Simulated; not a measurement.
# Pb3, a composed functional: a self-consistent calculation at fixed positions

Program: an electronic-structure code (development build), plane waves with its own PAW datasets. The cell is a crystal's, with a point defect. It was generated, and needn't be a real material.

## Input

Lengths are in Å, energies in eV and positions fractional. Keys for the starting density, mixing and convergence are left out.

```yaml
crystal:
  lattice:
    - [4.920716, 0.030584, 0.006318]
    - [0.030584, 4.98923, -0.015375]
    - [0.006318, -0.015375, 4.906291]
  atoms:
    - { symbol: Pb, position: [0.98399, 0.508892, 0.51808] }
    - { symbol: Pb, position: [0.48261, 0.993076, 0.484343] }
    - { symbol: Pb, position: [0.515121, 0.499755, 0.013186] }
kpoints:
  mp_grid: { grid: [4, 4, 4], shift: [0.5, 0.0, 0.5] }
magnetization:
  spin_polarized: false
scf:
  occupations: { method: fermi_dirac, width: 0.0303 }
  lower_state_search: "off"
hamiltonian:
  pseudopotentials: { kind: paw }
  xc: { exchange: { rpbe: 0.17, pbe: 0.83 }, correlation: pbe }
basis:
  ecutwfc: 420
```

## Result

- Free energy: -35726.4049 eV per cell, -11908.8016 eV per atom (its zero depends on the PAW datasets)
- Energy extrapolated to zero smearing: -35726.3960 eV per cell
- Valence electrons: 42
- k-points at the start of the run: 32
- Spin: not polarised

Electrons near each atom are the smooth valence density's integral over a sphere (radii in Å: Pb 1.40). The spheres may overlap, only waves up to 11 Å⁻¹ are summed, and the values aren't ionic charges.

| Atom | Electrons |
|---|---|
| Pb 1 | 11.92 |
| Pb 2 | 11.92 |
| Pb 3 | 11.92 |

Long-wave Fourier components of the smooth valence density, as its integral over the cell times exp(-iG·r), in electrons:

| h k l | d, Å | Re | Im |
|---|---|---|---|
| 0 1 0 | 4.989 | -10.7 | 1.05 |
| 1 0 0 | 4.920 | -10.7 | 0.93 |
| 0 0 1 | 4.906 | -10.6 | -0.73 |
| 1 1 0 | 3.525 | -8.53 | -2.51 |
| 0 1 -1 | 3.509 | -8.55 | 0.24 |
| 0 1 1 | 3.487 | -8.53 | -1.96 |
| 1 -1 0 | 3.482 | -8.43 | -2.71 |
| 1 0 1 | 3.479 | -8.59 | 3.39 |
| 1 0 -1 | 3.470 | -8.32 | -1.62 |
| 1 1 -1 | 2.866 | 21.2 | 1.43 |
| 1 1 1 | 2.859 | 20.9 | 0.03 |
| 1 -1 1 | 2.848 | 20.9 | 0.19 |
| 1 -1 -1 | 2.831 | 20.7 | 1.54 |
| 0 2 0 | 2.494 | 17.8 | -0.14 |

This state isn't known to be the ground state.
